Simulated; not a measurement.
# Au6Ca6Bi6, PBE: a self-consistent calculation at fixed positions

Program: an electronic-structure code (development build), plane waves with its own PAW datasets. The cell is a crystal's, with a point defect. It was generated, and needn't be a real material.

## Input

Lengths are in Å, energies in eV and positions fractional. Keys for the starting density, mixing and convergence are left out.

```yaml
crystal:
  lattice:
    - [8.122895, 0.105096, -0.06837]
    - [-3.970431, 6.790873, 0.020197]
    - [-0.067682, -0.015989, 7.885517]
  atoms:
    - { symbol: Au, position: [0.313088, 0.653482, 0.996842] }
    - { symbol: Au, position: [0.361994, 0.74679, 0.515478] }
    - { symbol: Au, position: [0.6408, 0.267322, 0.974958] }
    - { symbol: Au, position: [0.728874, 0.381716, 0.505136] }
    - { symbol: Ca, position: [0.569666, 0.96607, 0.306595] }
    - { symbol: Ca, position: [0.596482, 0.987886, 0.751912] }
    - { symbol: Ca, position: [0.354138, 0.367242, 0.212384] }
    - { symbol: Ca, position: [0.400305, 0.439891, 0.757289] }
    - { symbol: Ca, position: [0.045161, 0.60153, 0.213109] }
    - { symbol: Ca, position: [0.997923, 0.582208, 0.738008] }
    - { symbol: Bi, position: [0.30683, 0.026472, 0.987373] }
    - { symbol: Au, position: [0.285837, 0.009969, 0.505687] }
    - { symbol: Bi, position: [0.74062, 0.736528, 0.020119] }
    - { symbol: Bi, position: [0.725477, 0.729773, 0.499705] }
    - { symbol: Bi, position: [0.014379, 0.230266, 0.007072] }
    - { symbol: Bi, position: [0.988992, 0.274975, 0.503396] }
    - { symbol: Bi, position: [0.007193, 0.990099, 0.249503] }
    - { symbol: Au, position: [0.951279, 0.941741, 0.716137] }
kpoints:
  mp_grid: { grid: [3, 3, 3], shift: [0.0, 0.0, 0.5] }
magnetization:
  spin_polarized: false
scf:
  occupations: { method: gaussian, width: 0.0548 }
  lower_state_search: "off"
hamiltonian:
  pseudopotentials: { kind: paw }
  xc: pbe
basis:
  ecutwfc: 420
```

## Result

- Free energy: -164178.7381 eV per cell, -9121.0410 eV per atom (its zero depends on the PAW datasets)
- Energy extrapolated to zero smearing: -164178.7298 eV per cell
- Valence electrons: 264
- k-points at the start of the run: 14
- Spin: not polarised

Electrons near each atom are the smooth valence density's integral over a sphere (radii in Å: Au 1.40, Ca 1.40, Bi 1.40). The spheres may overlap, only waves up to 11 Å⁻¹ are summed, and the values aren't ionic charges.

| Atom | Electrons |
|---|---|
| Au 1 | 17.97 |
| Au 2 | 18.15 |
| Au 3 | 18.00 |
| Au 4 | 17.95 |
| Ca 5 | 8.72 |
| Ca 6 | 8.64 |
| Ca 7 | 8.57 |
| Ca 8 | 8.46 |
| Ca 9 | 8.54 |
| Ca 10 | 8.56 |
| Bi 11 | 13.12 |
| Au 12 | 17.93 |
| Bi 13 | 12.98 |
| Bi 14 | 13.14 |
| Bi 15 | 13.05 |
| Bi 16 | 13.03 |
| Bi 17 | 13.16 |
| Au 18 | 18.02 |

Long-wave Fourier components of the smooth valence density, as the integral over the cell of the density times exp(-iG·r), in electrons:

| h k l | d, Å | Re | Im |
|---|---|---|---|
| 0 0 1 | 7.885 | -7.28 | 9.87 |
| 1 0 0 | 7.065 | 3.01 | -3.11 |
| 1 -1 0 | 6.904 | -5.58 | -1.08 |
| 0 1 0 | 6.842 | 20.0 | 8.72 |
| 1 0 -1 | 5.306 | 4.19 | -6.62 |
| 1 -1 -1 | 5.227 | 4.81 | 8.30 |
| 1 0 1 | 5.218 | -12.8 | -9.11 |
| 0 1 -1 | 5.177 | -4.03 | -12.5 |
| 1 -1 1 | 5.162 | 8.50 | 5.66 |
| 0 1 1 | 5.158 | -11.1 | -9.80 |
| 2 -1 0 | 4.060 | 39.9 | 21.5 |
| 1 1 0 | 4.022 | 19.5 | -19.3 |
| 0 0 2 | 3.942 | 59.4 | -9.81 |
| 1 -2 0 | 3.933 | 35.2 | -21.2 |

This state isn't known to be the ground state.
